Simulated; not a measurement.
# FeP, PBE: a self-consistent calculation at fixed positions

Program: an electronic-structure code (development build), plane waves with its own PAW datasets. The cell is a known structure type with other elements put in, at an estimated volume. It was generated, and needn't be a real material.

## Input

Lengths are in Å, energies in eV and positions fractional. Keys for the starting density, mixing and convergence are left out.

```yaml
crystal:
  lattice:
    - [0.0, 2.55637945, 2.55637945]
    - [2.55637945, 0.0, 2.55637945]
    - [2.55637945, 2.55637945, 0.0]
  atoms:
    - { symbol: Fe, position: [0.0, 0.0, 0.0], spin: 5.0 }
    - { symbol: P, position: [0.5, 0.5, 0.5] }
kpoints:
  mp_grid: { grid: [6, 6, 6], shift: [0.0, 0.0, 0.0] }
magnetization:
  spin_polarized: true
scf:
  occupations: { method: fermi_dirac, width: 0.0244 }
hamiltonian:
  pseudopotentials: { kind: paw }
  xc: pbe
basis:
  ecutwfc: 420
```

## Result

- Free energy: -5235.6677 eV per cell, -2617.8339 eV per atom (its zero depends on the PAW datasets)
- Energy extrapolated to zero smearing: -5235.6652 eV per cell
- Valence electrons: 21
- k-points at the start of the run: 16
- Spin: collinear
- Total spin moment of the cell: about 2.9 μB

Electrons near each atom are the smooth valence density's integral over a sphere (radii in Å: Fe 1.40, P 1.39). The spheres may overlap, only waves up to 11 Å⁻¹ are summed, and the values aren't ionic charges. The spin moments are the program's own, from other spheres that don't overlap.

| Atom | Electrons | Spin moment, μB |
|---|---|---|
| Fe 1 | 15.30 | 2.83 |
| P 2 | 4.46 | -0.04 |

Long-wave Fourier components of the smooth valence density, as its integral over the cell times exp(-iG·r), in electrons:

| h k l | d, Å | Re | Im |
|---|---|---|---|
| 0 0 1 | 2.952 | 9.56 | 0.00 |
| 0 1 0 | 2.952 | 9.56 | 0.00 |
| 1 0 0 | 2.952 | 9.56 | 0.00 |
| 1 1 1 | 2.952 | 9.56 | 0.00 |
| 0 1 1 | 2.556 | 11.3 | 0.00 |
| 1 0 1 | 2.556 | 11.3 | 0.00 |
| 1 1 0 | 2.556 | 11.3 | 0.00 |
| 1 2 1 | 1.808 | 7.64 | 0.00 |
| 2 1 1 | 1.808 | 7.64 | 0.00 |
| 0 1 -1 | 1.808 | 7.64 | 0.00 |
| 1 0 -1 | 1.808 | 7.64 | 0.00 |
| 1 1 2 | 1.808 | 7.64 | 0.00 |
| 1 -1 0 | 1.808 | 7.64 | 0.00 |
| 0 1 2 | 1.542 | 6.39 | 0.00 |

This state isn't known to be the ground state.
